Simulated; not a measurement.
# IrSrO3, r2SCAN: a self-consistent calculation at fixed positions

Program: an electronic-structure code (development build), plane waves with its own PAW datasets. The cell is a known structure type with other elements put in, then strained and with its atoms displaced. It was generated, and needn't be a real material.

## Input

Lengths are in Å, energies in eV and positions fractional. Keys for the starting density, mixing and convergence are left out.

```yaml
crystal:
  lattice:
    - [4.046901, 0.00376, 0.002396]
    - [0.00376, 4.085544, 0.025881]
    - [0.002396, 0.025881, 4.075341]
  atoms:
    - { symbol: Ir, position: [0.002824, 1.4e-05, 0.002888] }
    - { symbol: Sr, position: [0.500658, 0.499502, 0.495858] }
    - { symbol: O, position: [0.501117, 0.999239, 0.004413] }
    - { symbol: O, position: [0.996666, 0.528872, 0.990163] }
    - { symbol: O, position: [0.017197, 0.986881, 0.512535] }
kpoints:
  mp_grid: { grid: [5, 5, 5], shift: [0.5, 0.0, 0.0] }
magnetization:
  spin_polarized: false
scf:
  occupations: { method: fermi_dirac, width: 0.0261 }
  lower_state_search: "off"
hamiltonian:
  pseudopotentials: { kind: paw }
  xc: r2scan
basis:
  ecutwfc: 500
```

## Result

- Free energy: -17209.9165 eV per cell, -3441.9833 eV per atom (its zero depends on the PAW datasets)
- Energy extrapolated to zero smearing: -17209.9106 eV per cell
- Valence electrons: 45
- k-points at the start of the run: 63
- Spin: not polarised

Electrons near each atom are the smooth valence density's integral over a sphere (radii in Å: Ir 1.40, Sr 1.40, O 0.95). The spheres may overlap, only waves up to 11 Å⁻¹ are summed, and the values aren't ionic charges.

| Atom | Electrons |
|---|---|
| Ir 1 | 16.23 |
| Sr 2 | 7.96 |
| O 3 | 5.71 |
| O 4 | 5.73 |
| O 5 | 5.71 |

Long-wave Fourier components of the smooth valence density, as its integral over the cell times exp(-iG·r), in electrons:

| h k l | d, Å | Re | Im |
|---|---|---|---|
| 0 1 0 | 4.085 | 11.3 | 1.37 |
| 0 0 1 | 4.075 | 11.2 | 0.20 |
| 1 0 0 | 4.047 | 11.2 | -0.61 |
| 0 1 1 | 2.904 | 9.46 | 0.35 |
| 1 1 0 | 2.878 | 9.40 | 0.43 |
| 1 0 1 | 2.873 | 9.38 | 1.11 |
| 1 -1 0 | 2.872 | 9.32 | -1.86 |
| 1 0 -1 | 2.870 | 9.30 | -0.26 |
| 0 1 -1 | 2.867 | 9.45 | 0.56 |
| 1 1 1 | 2.362 | -6.86 | 0.52 |
| 1 -1 -1 | 2.357 | -6.82 | -0.05 |
| 1 1 -1 | 2.340 | -6.73 | 0.62 |
| 1 -1 1 | 2.339 | -6.57 | -0.17 |
| 0 2 0 | 2.043 | 17.3 | -0.58 |

This state isn't known to be the ground state.
